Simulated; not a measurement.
# Eu2Au2Bi2, r2SCAN: a self-consistent calculation at fixed positions

Program: an electronic-structure code (development build), plane waves with its own PAW datasets. The cell is disordered. It was generated, and needn't be a real material.

## Input

Lengths are in Å, energies in eV and positions fractional. Keys for the starting density, mixing and convergence are left out.

```yaml
crystal:
  lattice:
    - [5.948451, -0.233097, -0.804987]
    - [0.448107, 5.429172, -1.035106]
    - [0.009503, -0.515621, 6.158505]
  atoms:
    - { symbol: Eu, position: [0.854776, 0.709927, 0.258933] }
    - { symbol: Eu, position: [0.597795, 0.95784, 0.785699] }
    - { symbol: Au, position: [0.337359, 0.98019, 0.292559] }
    - { symbol: Au, position: [0.057962, 0.168403, 0.67659] }
    - { symbol: Bi, position: [0.117509, 0.702884, 0.810345] }
    - { symbol: Bi, position: [0.357014, 0.433485, 0.143101] }
kpoints:
  mp_grid: { grid: [3, 4, 3], shift: [0.5, 0.5, 0.0] }
magnetization:
  spin_polarized: false
scf:
  occupations: { method: cold, width: 0.1595 }
hamiltonian:
  pseudopotentials: { kind: paw }
  xc: r2scan
basis:
  ecutwfc: 500
```

## Result

- Free energy: -68696.4448 eV per cell, -11449.4075 eV per atom (its zero depends on the PAW datasets)
- Energy extrapolated to zero smearing: -68696.4201 eV per cell
- Valence electrons: 102
- k-points at the start of the run: 18
- Spin: not polarised

Electrons near each atom are the smooth valence density's integral over a sphere (radii in Å: Eu 1.40, Au 1.40, Bi 1.40). The spheres may overlap, only waves up to 11 Å⁻¹ are summed, and the values aren't ionic charges.

| Atom | Electrons |
|---|---|
| Eu 1 | 14.67 |
| Eu 2 | 14.67 |
| Au 3 | 17.82 |
| Au 4 | 17.82 |
| Bi 5 | 12.95 |
| Bi 6 | 12.92 |

Long-wave Fourier components of the smooth valence density, as its integral over the cell times exp(-iG·r), in electrons:

| h k l | d, Å | Re | Im |
|---|---|---|---|
| 1 0 0 | 5.954 | 5.46 | -19.1 |
| 0 0 1 | 5.915 | 2.82 | 0.34 |
| 0 1 0 | 5.340 | 19.4 | 11.2 |
| 0 1 -1 | 4.609 | -21.5 | -5.51 |
| 1 0 -1 | 4.461 | -3.50 | -16.7 |
| 1 1 0 | 4.044 | -18.9 | 0.69 |
| 1 0 1 | 3.973 | -12.1 | 13.7 |
| 1 -1 0 | 3.909 | 2.06 | -2.79 |
| 1 1 -1 | 3.875 | 1.89 | 10.0 |
| 0 1 1 | 3.531 | -1.66 | 16.0 |
| 1 -1 1 | 3.451 | -28.3 | -7.83 |
| 1 -1 -1 | 3.100 | 22.5 | 10.7 |
| 1 1 1 | 2.977 | 1.37 | 23.6 |
| 2 0 0 | 2.977 | 3.38 | 2.80 |

This state isn't known to be the ground state.
